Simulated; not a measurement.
# Se2Ni4, PBE: a self-consistent calculation at fixed positions

Program: an electronic-structure code (development build), plane waves with its own PAW datasets. The cell is a known structure type with other elements put in, at an estimated volume. It was generated, and needn't be a real material.

## Input

Lengths are in Å, energies in eV and positions fractional. Keys for the starting density, mixing and convergence are left out.

```yaml
crystal:
  lattice:
    - [4.630681, 0.0, 0.0]
    - [0.0, 4.630681, 0.0]
    - [0.0, 0.0, 4.630681]
  atoms:
    - { symbol: Se, position: [0.0, 0.0, 0.0] }
    - { symbol: Se, position: [0.5, 0.5, 0.5] }
    - { symbol: Ni, position: [0.25, 0.25, 0.25] }
    - { symbol: Ni, position: [0.25, 0.75, 0.75] }
    - { symbol: Ni, position: [0.75, 0.75, 0.25] }
    - { symbol: Ni, position: [0.75, 0.25, 0.75] }
kpoints:
  mp_grid: { grid: [4, 4, 4], shift: [0.5, 0.5, 0.5] }
magnetization:
  spin_polarized: false
scf:
  occupations: { method: fermi_dirac }
  lower_state_search: "off"
hamiltonian:
  pseudopotentials: { kind: paw }
  xc: pbe
basis:
  ecutwfc: 420
```

## Result

- Free energy: -34290.7998 eV per cell, -5715.1333 eV per atom (its zero depends on the PAW datasets)
- Energy extrapolated to zero smearing: -34290.6547 eV per cell
- Valence electrons: 104
- k-points at the start of the run: 4
- Spin: not polarised

Electrons near each atom are the smooth valence density's integral over a sphere (radii in Å: Se 1.40, Ni 1.38). The spheres may overlap, only waves up to 11 Å⁻¹ are summed, and the values aren't ionic charges.

| Atom | Electrons |
|---|---|
| Se 1 | 16.62 |
| Se 2 | 16.62 |
| Ni 3 | 18.17 |
| Ni 4 | 18.17 |
| Ni 5 | 18.17 |
| Ni 6 | 18.17 |

Long-wave Fourier components of the smooth valence density, as its integral over the cell times exp(-iG·r), in electrons:

| h k l | d, Å | Re | Im |
|---|---|---|---|
| 0 1 1 | 3.274 | 22.9 | 0.00 |
| 0 1 -1 | 3.274 | 22.9 | 0.00 |
| 1 0 1 | 3.274 | 22.9 | 0.00 |
| 1 0 -1 | 3.274 | 22.9 | 0.00 |
| 1 1 0 | 3.274 | 22.9 | 0.00 |
| 1 -1 0 | 3.274 | 22.9 | 0.00 |
| 1 1 1 | 2.674 | 0.00 | 51.3 |
| 1 1 -1 | 2.674 | 0.00 | -51.3 |
| 1 -1 1 | 2.674 | 0.00 | -51.3 |
| 1 -1 -1 | 2.674 | 0.00 | 51.3 |
| 0 0 2 | 2.315 | -29.0 | 0.00 |
| 0 2 0 | 2.315 | -29.0 | 0.00 |
| 2 0 0 | 2.315 | -29.0 | 0.00 |
| 1 1 2 | 1.891 | 14.6 | 0.00 |

This state isn't known to be the ground state.
